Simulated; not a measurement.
# KErS2, PBE: a self-consistent calculation at fixed positions

Program: an electronic-structure code (development build), plane waves with its own PAW datasets. The cell is a known structure type with other elements put in, then strained and with its atoms displaced. It was generated, and needn't be a real material.

## Input

Lengths are in Å, energies in eV and positions fractional. Keys for the starting density, mixing and convergence are left out.

```yaml
crystal:
  lattice:
    - [2.050742, 3.642583, 0.035616]
    - [-2.067171, 3.652068, 0.067133]
    - [-0.05234, -2.322722, 7.387563]
  atoms:
    - { symbol: K, position: [0.554568, 0.46877, 0.500305] }
    - { symbol: Er, position: [0.011531, 0.069115, 0.015427] }
    - { symbol: S, position: [0.324101, 0.216632, 0.80324] }
    - { symbol: S, position: [0.653543, 0.741236, 0.184976] }
kpoints:
  mp_grid: { grid: [5, 5, 3], shift: [0.0, 0.0, 0.0] }
magnetization:
  spin_polarized: false
scf:
  occupations: { method: fermi_dirac }
  lower_state_search: "off"
hamiltonian:
  pseudopotentials: { kind: paw }
  xc: pbe
basis:
  ecutwfc: 420
```

## Result

- Free energy: -15434.0954 eV per cell, -3858.5239 eV per atom (its zero depends on the PAW datasets)
- Energy extrapolated to zero smearing: -15433.8015 eV per cell
- Valence electrons: 43
- k-points at the start of the run: 38
- Spin: not polarised

Electrons near each atom are the smooth valence density's integral over a sphere (radii in Å: K 1.40, Er 1.40, S 1.32). The spheres may overlap, only waves up to 11 Å⁻¹ are summed, and the values aren't ionic charges.

| Atom | Electrons |
|---|---|
| K 1 | 7.83 |
| Er 2 | 20.01 |
| S 3 | 5.29 |
| S 4 | 5.42 |

Long-wave Fourier components of the smooth valence density, as its integral over the cell times exp(-iG·r), in electrons:

| h k l | d, Å | Re | Im |
|---|---|---|---|
| 0 0 1 | 7.419 | 16.0 | -1.75 |
| 0 0 2 | 3.709 | 16.6 | -3.58 |
| 1 1 -1 | 3.582 | 9.54 | -5.48 |
| 0 1 0 | 3.562 | 9.32 | -7.77 |
| 1 0 0 | 3.534 | 6.86 | 0.55 |
| 1 1 0 | 3.495 | 13.5 | -9.79 |
| 1 0 -1 | 3.406 | 14.5 | -1.74 |
| 0 1 -1 | 3.391 | 14.4 | -4.63 |
| 0 1 1 | 3.056 | 22.9 | -5.54 |
| 1 0 1 | 3.011 | 22.4 | -3.78 |
| 1 1 -2 | 3.010 | 24.0 | -4.53 |
| 1 1 1 | 2.861 | 3.29 | -8.18 |
| 1 0 -2 | 2.788 | 8.31 | 3.23 |
| 0 1 -2 | 2.759 | 5.45 | -4.44 |

This state isn't known to be the ground state.
